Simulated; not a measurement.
# Nb6Cs2, revPBE: a self-consistent calculation at fixed positions

Program: an electronic-structure code (development build), plane waves with its own PAW datasets. The cell is a known structure type with other elements put in, at an estimated volume. It was generated, and needn't be a real material.

## Input

Lengths are in Å, energies in eV and positions fractional. Keys for the starting density, mixing and convergence are left out.

```yaml
crystal:
  lattice:
    - [5.595269, 0.0, 0.0]
    - [0.0, 5.595269, 0.0]
    - [0.0, 0.0, 5.595269]
  atoms:
    - { symbol: Nb, position: [0.25, 0.0, 0.5] }
    - { symbol: Nb, position: [0.5, 0.75, 0.0] }
    - { symbol: Nb, position: [0.75, 0.0, 0.5] }
    - { symbol: Nb, position: [0.5, 0.25, 0.0] }
    - { symbol: Nb, position: [0.0, 0.5, 0.75] }
    - { symbol: Nb, position: [0.0, 0.5, 0.25] }
    - { symbol: Cs, position: [0.0, 0.0, 0.0] }
    - { symbol: Cs, position: [0.5, 0.5, 0.5] }
kpoints:
  mp_grid: { grid: [3, 3, 3], shift: [0.5, 0.5, 0.5] }
magnetization:
  spin_polarized: false
scf:
  occupations: { method: fermi_dirac }
  lower_state_search: "off"
hamiltonian:
  pseudopotentials: { kind: paw }
  xc: revpbe
basis:
  ecutwfc: 420
```

## Result

- Free energy: -38685.7292 eV per cell, -4835.7162 eV per atom (its zero depends on the PAW datasets)
- Energy extrapolated to zero smearing: -38685.5646 eV per cell
- Valence electrons: 96
- k-points at the start of the run: 4
- Spin: not polarised

Electrons near each atom are the smooth valence density's integral over a sphere (radii in Å: Nb 1.40, Cs 1.40). The spheres may overlap, only waves up to 11 Å⁻¹ are summed, and the values aren't ionic charges.

| Atom | Electrons |
|---|---|
| Nb 1 | 11.25 |
| Nb 2 | 11.25 |
| Nb 3 | 11.25 |
| Nb 4 | 11.25 |
| Nb 5 | 11.25 |
| Nb 6 | 11.25 |
| Cs 7 | 6.90 |
| Cs 8 | 6.90 |

Long-wave Fourier components of the smooth valence density, as its integral over the cell times exp(-iG·r), in electrons:

| h k l | d, Å | Re | Im |
|---|---|---|---|
| 0 1 1 | 3.957 | -8.39 | 0.00 |
| 0 1 -1 | 3.957 | -8.39 | 0.00 |
| 1 0 1 | 3.957 | -8.39 | 0.00 |
| 1 0 -1 | 3.957 | -8.39 | 0.00 |
| 1 1 0 | 3.957 | -8.39 | 0.00 |
| 1 -1 0 | 3.957 | -8.39 | 0.00 |
| 0 0 2 | 2.798 | 17.4 | 0.00 |
| 0 2 0 | 2.798 | 17.4 | 0.00 |
| 2 0 0 | 2.798 | 17.4 | 0.00 |
| 0 1 2 | 2.502 | 21.3 | 0.00 |
| 0 1 -2 | 2.502 | 21.3 | 0.00 |
| 0 2 1 | 2.502 | -21.3 | 0.00 |
| 0 2 -1 | 2.502 | -21.3 | 0.00 |
| 1 0 2 | 2.502 | -21.3 | 0.00 |

This state isn't known to be the ground state.
